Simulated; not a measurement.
# Pd2Ti2O6, PBE +U: a self-consistent calculation at fixed positions

Program: an electronic-structure code (development build), plane waves with its own PAW datasets. The cell is a known structure type with other elements put in, then strained and with its atoms displaced. It was generated, and needn't be a real material.

## Input

Lengths are in Å, energies in eV and positions fractional. Keys for the starting density, mixing and convergence are left out.

```yaml
crystal:
  lattice:
    - [2.362326, -1.636393, -4.18743]
    - [0.01406, 2.883918, -4.188018]
    - [3.139864, 1.646431, 4.175889]
  atoms:
    - { symbol: Pd, position: [0.35349, 0.329284, 0.029489] }
    - { symbol: Pd, position: [0.619083, 0.665797, 0.931845] }
    - { symbol: Ti, position: [0.14679, 0.139535, 0.413975] }
    - { symbol: Ti, position: [0.876447, 0.80536, 0.575219] }
    - { symbol: O, position: [0.557457, 0.952004, 0.796365] }
    - { symbol: O, position: [0.262891, 0.554037, 0.762222] }
    - { symbol: O, position: [0.920934, 0.221127, 0.751063] }
    - { symbol: O, position: [0.422268, 0.074317, 0.274168] }
    - { symbol: O, position: [0.751477, 0.447063, 0.234392] }
    - { symbol: O, position: [0.046415, 0.776316, 0.215692] }
kpoints:
  mp_grid: { grid: [4, 4, 4], shift: [0.5, 0.0, 0.0] }
magnetization:
  spin_polarized: true
scf:
  occupations: { method: fermi_dirac }
hamiltonian:
  pseudopotentials: { kind: paw }
  xc: pbe
  hubbard:
    projectors: atomic
    sites:
      - { species: Pd, l: d, u_eff: 0.67 }
      - { species: Ti, l: d, u_eff: 1.13 }
    double_counting: amf
basis:
  ecutwfc: 420
```

## Result

- Free energy: -22348.2945 eV per cell, -2234.8294 eV per atom (its zero depends on the PAW datasets)
- Energy extrapolated to zero smearing: -22348.2095 eV per cell
- Valence electrons: 96
- k-points at the start of the run: 32
- Spin: collinear, with every site's spin moment under 0.01 μB

Electrons near each atom are the smooth valence density's integral over a sphere (radii in Å: Pd 1.40, Ti 1.40, O 0.95). The spheres may overlap, only waves up to 11 Å⁻¹ are summed, and the values aren't ionic charges.

| Atom | Electrons |
|---|---|
| Pd 1 | 17.97 |
| Pd 2 | 18.30 |
| Ti 3 | 12.13 |
| Ti 4 | 11.57 |
| O 5 | 5.91 |
| O 6 | 5.86 |
| O 7 | 5.66 |
| O 8 | 5.79 |
| O 9 | 5.75 |
| O 10 | 5.70 |

Long-wave Fourier components of the smooth valence density, as its integral over the cell times exp(-iG·r), in electrons:

| h k l | d, Å | Re | Im |
|---|---|---|---|
| 0 0 1 | 4.651 | 14.2 | 2.75 |
| 0 1 0 | 4.214 | -3.51 | 0.48 |
| 1 0 0 | 4.202 | -7.28 | -2.10 |
| 1 1 -1 | 4.184 | -1.81 | 0.41 |
| 1 1 0 | 3.733 | -14.6 | -0.85 |
| 1 0 -1 | 3.723 | -16.3 | 2.19 |
| 0 1 -1 | 3.716 | -8.39 | 2.08 |
| 0 1 1 | 2.745 | -24.4 | -2.84 |
| 1 0 1 | 2.736 | -28.6 | -3.41 |
| 1 1 -2 | 2.722 | -30.0 | 6.19 |
| 1 -1 0 | 2.547 | 22.0 | -2.51 |
| 1 2 -1 | 2.542 | 16.0 | 2.67 |
| 2 1 -1 | 2.539 | 23.1 | 0.26 |
| 1 1 1 | 2.365 | -3.33 | 1.54 |

This state isn't known to be the ground state.
